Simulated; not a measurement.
# P2Br6F6Si2, r2SCAN: a self-consistent calculation at fixed positions

Program: an electronic-structure code (development build), plane waves with its own PAW datasets. The cell is a known structure type with other elements put in, at an estimated volume. It was generated, and needn't be a real material.

## Input

Lengths are in Å, energies in eV and positions fractional. Keys for the starting density, mixing and convergence are left out.

```yaml
crystal:
  lattice:
    - [6.13908, 4.94701, 0.0]
    - [6.13908, -4.94701, 0.0]
    - [0.311594, 0.0, -6.558734]
  atoms:
    - { symbol: P, position: [0.3542, 0.3542, 0.2408] }
    - { symbol: P, position: [0.6458, 0.6458, 0.7592] }
    - { symbol: Br, position: [0.3005, 0.9488, 0.19383] }
    - { symbol: Br, position: [0.0512, 0.6995, 0.80617] }
    - { symbol: Br, position: [0.6995, 0.0512, 0.80617] }
    - { symbol: Br, position: [0.9488, 0.3005, 0.19383] }
    - { symbol: F, position: [0.37036, 0.37036, 0.0265] }
    - { symbol: F, position: [0.62964, 0.62964, 0.9735] }
    - { symbol: Br, position: [0.17275, 0.17275, 0.6389] }
    - { symbol: Br, position: [0.82725, 0.82725, 0.3611] }
    - { symbol: Si, position: [0.19175, 0.19175, 0.31805] }
    - { symbol: Si, position: [0.80825, 0.80825, 0.68195] }
    - { symbol: F, position: [0.52016, 0.29056, 0.3157] }
    - { symbol: F, position: [0.70944, 0.47984, 0.6843] }
    - { symbol: F, position: [0.47984, 0.70944, 0.6843] }
    - { symbol: F, position: [0.29056, 0.52016, 0.3157] }
kpoints:
  mp_grid: { grid: [3, 3, 3], shift: [0.0, 0.0, 0.5] }
magnetization:
  spin_polarized: false
scf:
  occupations: { method: fermi_dirac, width: 0.0303 }
  lower_state_search: "off"
hamiltonian:
  pseudopotentials: { kind: paw }
  xc: r2scan
basis:
  ecutwfc: 500
```

## Result

- Free energy: -24410.5910 eV per cell, -1525.6619 eV per atom (its zero depends on the PAW datasets)
- Energy extrapolated to zero smearing: -24410.5644 eV per cell
- Valence electrons: 102
- k-points at the start of the run: 10
- Spin: not polarised

Electrons near each atom are the smooth valence density's integral over a sphere (radii in Å: P 1.39, Br 1.40, F 0.96, Si 1.40). The spheres may overlap, only waves up to 11 Å⁻¹ are summed, and the values aren't ionic charges.

| Atom | Electrons |
|---|---|
| P 1 | 12.19 |
| P 2 | 12.19 |
| Br 3 | 6.25 |
| Br 4 | 6.25 |
| Br 5 | 6.25 |
| Br 6 | 6.25 |
| F 7 | 6.98 |
| F 8 | 6.98 |
| Br 9 | 6.24 |
| Br 10 | 6.24 |
| Si 11 | 4.66 |
| Si 12 | 4.66 |
| F 13 | 6.99 |
| F 14 | 6.99 |
| F 15 | 6.99 |
| F 16 | 6.99 |

Long-wave Fourier components of the smooth valence density, as its integral over the cell times exp(-iG·r), in electrons:

| h k l | d, Å | Re | Im |
|---|---|---|---|
| 0 1 0 | 7.701 | -14.9 | 0.00 |
| 1 0 0 | 7.701 | -14.9 | 0.00 |
| 0 0 1 | 6.559 | 0.85 | 0.00 |
| 1 1 0 | 6.132 | -3.76 | 0.00 |
| 0 1 1 | 5.068 | -23.8 | 0.00 |
| 1 0 1 | 5.068 | -23.8 | 0.00 |
| 1 -1 0 | 4.947 | 24.8 | 0.00 |
| 0 1 -1 | 4.921 | 15.7 | 0.00 |
| 1 0 -1 | 4.921 | 15.7 | 0.00 |
| 1 1 1 | 4.589 | 14.7 | 0.00 |
| 1 1 -1 | 4.377 | -14.1 | 0.00 |
| 1 -1 1 | 3.950 | 0.59 | 0.00 |
| 1 -1 -1 | 3.950 | 0.59 | 0.00 |
| 0 2 0 | 3.850 | -8.38 | 0.00 |

This state isn't known to be the ground state.
